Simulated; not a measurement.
# Ba2Mn2As2F2, PBE: a self-consistent calculation at fixed positions

Program: an electronic-structure code (development build), plane waves with its own PAW datasets. The cell is a known structure type with other elements put in, at an estimated volume. It was generated, and needn't be a real material.

## Input

Lengths are in Å, energies in eV and positions fractional. Keys for the starting density, mixing and convergence are left out.

```yaml
crystal:
  lattice:
    - [4.2986069, 0.0, 0.0]
    - [0.0, 4.2986069, 0.0]
    - [0.0, 0.0, 9.77538189]
  atoms:
    - { symbol: Ba, position: [0.25, 0.25, 0.33343] }
    - { symbol: Ba, position: [0.75, 0.75, 0.66657] }
    - { symbol: Mn, position: [0.25, 0.75, 0.0], spin: 4.5, spin_axis: [0.44721, 0.0, 0.89443] }
    - { symbol: Mn, position: [0.75, 0.25, 0.0], spin: 4.5, spin_axis: [0.44721, 0.0, -0.89443] }
    - { symbol: As, position: [0.75, 0.75, 0.1444] }
    - { symbol: As, position: [0.25, 0.25, 0.8556] }
    - { symbol: F, position: [0.25, 0.75, 0.5] }
    - { symbol: F, position: [0.75, 0.25, 0.5] }
kpoints:
  mp_grid: { grid: [4, 4, 2], shift: [0.5, 0.5, 0.5] }
magnetization:
  noncollinear: true
  spin_orbit: false
scf:
  occupations: { method: gaussian, width: 0.0195 }
hamiltonian:
  pseudopotentials: { kind: paw }
  xc: pbe
basis:
  ecutwfc: 420
```

## Result

- Free energy: -31035.2679 eV per cell, -3879.4085 eV per atom (its zero depends on the PAW datasets)
- Energy extrapolated to zero smearing: -31035.2679 eV per cell
- Valence electrons: 94
- k-points at the start of the run: 3
- Spin: spinor wavefunctions
- Total spin moment of the cell: about (0.0, 0.0, 0.0) μB

Electrons near each atom are the smooth valence density's integral over a sphere (radii in Å: Ba 1.40, Mn 1.40, As 1.40, F 0.96). The spheres may overlap, only waves up to 11 Å⁻¹ are summed, and the values aren't ionic charges. The spin moments are the program's own, under a smooth weight round each atom that overlaps its neighbours', so an atom can show some of a neighbour's spin and they needn't add up to the total.

| Atom | Electrons | Spin moment (x, y, z), μB |
|---|---|---|
| Ba 1 | 7.33 | 0.00, 0.00, 0.00 |
| Ba 2 | 7.33 | 0.00, 0.00, 0.00 |
| Mn 3 | 14.20 | 0.00, 0.00, 3.48 |
| Mn 4 | 14.20 | 0.00, 0.00, -3.48 |
| As 5 | 14.20 | 0.00, 0.00, 0.00 |
| As 6 | 14.20 | 0.00, 0.00, 0.00 |
| F 7 | 6.69 | 0.00, 0.00, 0.00 |
| F 8 | 6.69 | 0.00, 0.00, 0.00 |

Long-wave Fourier components of the smooth valence density, as its integral over the cell times exp(-iG·r), in electrons:

| h k l | d, Å | Re | Im |
|---|---|---|---|
| 0 0 1 | 9.775 | 23.9 | 0.00 |
| 0 0 2 | 4.888 | 26.1 | 0.00 |
| 0 1 1 | 3.935 | 9.74 | 0.00 |
| 0 1 -1 | 3.935 | -9.74 | 0.00 |
| 1 0 1 | 3.935 | 9.74 | 0.00 |
| 1 0 -1 | 3.935 | -9.74 | 0.00 |
| 0 0 3 | 3.259 | -1.42 | 0.00 |
| 0 1 2 | 3.228 | 27.3 | 0.00 |
| 0 1 -2 | 3.228 | -27.3 | 0.00 |
| 1 0 2 | 3.228 | 27.3 | 0.00 |
| 1 0 -2 | 3.228 | -27.3 | 0.00 |
| 1 1 0 | 3.040 | 4.54 | 0.00 |
| 1 -1 0 | 3.040 | -4.54 | 0.00 |
| 1 1 1 | 2.902 | 0.47 | 0.00 |

This state isn't known to be the ground state.
